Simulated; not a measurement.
# Te4Au2I2, Hartree-Fock: a self-consistent calculation at fixed positions

Program: an electronic-structure code (development build), plane waves with its own PAW datasets. The cell is strained, with displaced atoms. It was generated, and needn't be a real material.

## Input

Lengths are in Å, energies in eV and positions fractional. Keys for the starting density, mixing and convergence are left out.

```yaml
crystal:
  lattice:
    - [3.996022, 0.034606, -0.045989]
    - [0.107325, 12.186783, -0.208174]
    - [-0.053756, -0.07846, 4.518544]
  atoms:
    - { symbol: Te, position: [0.485181, 0.088537, 0.2556] }
    - { symbol: Te, position: [0.504267, 0.410393, 0.205161] }
    - { symbol: Te, position: [0.553878, 0.921268, 0.819794] }
    - { symbol: Te, position: [0.50465, 0.58512, 0.810916] }
    - { symbol: Au, position: [0.936268, 0.989146, 0.466535] }
    - { symbol: Au, position: [0.023746, 0.503794, 0.513862] }
    - { symbol: I, position: [0.984432, 0.261189, 0.723697] }
    - { symbol: I, position: [0.98764, 0.748076, 0.306126] }
kpoints:
  mp_grid: { grid: [3, 1, 3], shift: [0, 0, 0] }
magnetization:
  spin_polarized: false
scf:
  occupations: { method: gaussian, width: 0.1295 }
hamiltonian:
  pseudopotentials: { kind: paw }
  xc: hf
basis:
  ecutwfc: 420
```

## Result

The hybrid ran on the mesh above. Its free energy and density were then corrected to a 5×2×4 mesh, by adding the change that a PBE run showed between the two meshes.

- Free energy: -68604.0635 eV per cell, -8575.5079 eV per atom (its zero depends on the PAW datasets)
- Valence electrons: 136
- k-points at the start of the run: 5
- Spin: not polarised

Electrons near each atom are the smooth valence density's integral over a sphere (radii in Å: Te 1.40, Au 1.40, I 1.40). The spheres may overlap, only waves up to 11 Å⁻¹ are summed, and the values aren't ionic charges.

| Atom | Electrons |
|---|---|
| Te 1 | 14.18 |
| Te 2 | 14.03 |
| Te 3 | 14.14 |
| Te 4 | 14.10 |
| Au 5 | 18.24 |
| Au 6 | 18.12 |
| I 7 | 15.21 |
| I 8 | 15.21 |

Long-wave Fourier components of the smooth valence density, as its integral over the cell times exp(-iG·r), in electrons:

| h k l | d, Å | Re | Im |
|---|---|---|---|
| 0 1 0 | 12.180 | -1.05 | 0.55 |
| 0 2 0 | 6.090 | 29.6 | 2.71 |
| 0 0 1 | 4.516 | -23.8 | -2.67 |
| 0 1 -1 | 4.282 | -3.99 | 4.97 |
| 0 1 1 | 4.188 | 0.06 | -6.00 |
| 0 3 0 | 4.060 | 4.41 | 3.76 |
| 1 0 0 | 3.995 | 7.29 | 9.00 |
| 1 1 0 | 3.815 | -3.99 | 11.6 |
| 1 -1 0 | 3.777 | 0.69 | 6.89 |
| 0 2 -1 | 3.688 | -14.0 | 3.16 |
| 0 2 1 | 3.570 | -16.1 | 0.93 |
| 1 2 0 | 3.366 | -21.3 | 5.91 |
| 1 -2 0 | 3.315 | -12.1 | -0.26 |
| 0 3 -1 | 3.072 | 56.1 | 4.82 |

This state isn't known to be the ground state.
